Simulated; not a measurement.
# La2NiO6, PBE +U: a self-consistent calculation at fixed positions

Program: an electronic-structure code (development build), plane waves with its own PAW datasets. The cell is a crystal's, with a point defect. It was generated, and needn't be a real material.

## Input

Lengths are in Å, energies in eV and positions fractional. Keys for the starting density, mixing and convergence are left out.

```yaml
crystal:
  lattice:
    - [2.758888, 1.59834, 4.427543]
    - [-2.757779, 1.590145, 4.429799]
    - [-0.006543, -3.205578, 4.434819]
  atoms:
    - { symbol: La, position: [0.258858, 0.255487, 0.242255] }
    - { symbol: La, position: [0.754169, 0.742843, 0.753957] }
    - { symbol: Ni, position: [0.001466, 0.995298, 0.00418], spin: 2.0 }
    - { symbol: O, position: [0.789569, 0.701077, 0.262054] }
    - { symbol: O, position: [0.250502, 0.794881, 0.704582] }
    - { symbol: O, position: [0.704165, 0.256392, 0.789525] }
    - { symbol: O, position: [0.209633, 0.292934, 0.747873] }
    - { symbol: O, position: [0.75618, 0.210276, 0.285577] }
    - { symbol: O, position: [0.30354, 0.740059, 0.206838] }
kpoints:
  mp_grid: { grid: [4, 4, 4], shift: [0.5, 0.0, 0.0] }
magnetization:
  spin_polarized: true
scf:
  occupations: { method: fermi_dirac }
hamiltonian:
  pseudopotentials: { kind: paw }
  xc: pbe
  hubbard:
    sites: [{ species: Ni, l: d, u_eff: 1.46 }]
    projectors: all-electron-ortho-atomic
basis:
  ecutwfc: 420
```

## Result

- Free energy: -21746.0059 eV per cell, -2416.2229 eV per atom (its zero depends on the PAW datasets)
- Energy extrapolated to zero smearing: -21745.8841 eV per cell
- Valence electrons: 76
- k-points at the start of the run: 32
- Spin: collinear
- Total spin moment of the cell: about -1.7 μB

Electrons near each atom are the smooth valence density's integral over a sphere (radii in Å: La 1.40, Ni 1.38, O 0.95). The spheres may overlap, only waves up to 11 Å⁻¹ are summed, and the values aren't ionic charges. The spin moments are the program's own, from other spheres that don't overlap.

| Atom | Electrons | Spin moment, μB |
|---|---|---|
| La 1 | 8.09 | 0.00 |
| La 2 | 8.09 | 0.00 |
| Ni 3 | 18.34 | 0.05 |
| O 4 | 5.49 | -0.27 |
| O 5 | 5.49 | -0.29 |
| O 6 | 5.49 | -0.28 |
| O 7 | 5.50 | -0.28 |
| O 8 | 5.50 | -0.27 |
| O 9 | 5.50 | -0.26 |

Eigenvalues of the Hubbard occupation matrices (spin up; spin down):

- Ni 3 3d: 0.64 0.65 0.95 0.95 0.96; 0.56 0.56 0.99 0.99 0.99

Long-wave Fourier components of the smooth valence density, as its integral over the cell times exp(-iG·r), in electrons:

| h k l | d, Å | Re | Im |
|---|---|---|---|
| 0 0 1 | 4.518 | 15.5 | -0.44 |
| 1 0 0 | 4.503 | 14.8 | -0.06 |
| 0 1 0 | 4.495 | 14.1 | 0.34 |
| 1 1 1 | 4.431 | 15.6 | -0.10 |
| 0 1 1 | 3.889 | 12.7 | -0.20 |
| 1 1 0 | 3.886 | 12.9 | 0.00 |
| 1 0 1 | 3.880 | 12.7 | -0.24 |
| 1 0 -1 | 2.772 | 10.5 | -0.25 |
| 0 1 -1 | 2.764 | 10.9 | -0.06 |
| 1 -1 0 | 2.758 | 11.0 | -0.62 |
| 1 1 2 | 2.735 | 11.8 | -1.12 |
| 2 1 1 | 2.728 | 11.9 | -0.59 |
| 1 2 1 | 2.727 | 11.8 | 0.37 |
| 1 1 -1 | 2.361 | 12.0 | 0.76 |

This state isn't known to be the ground state.
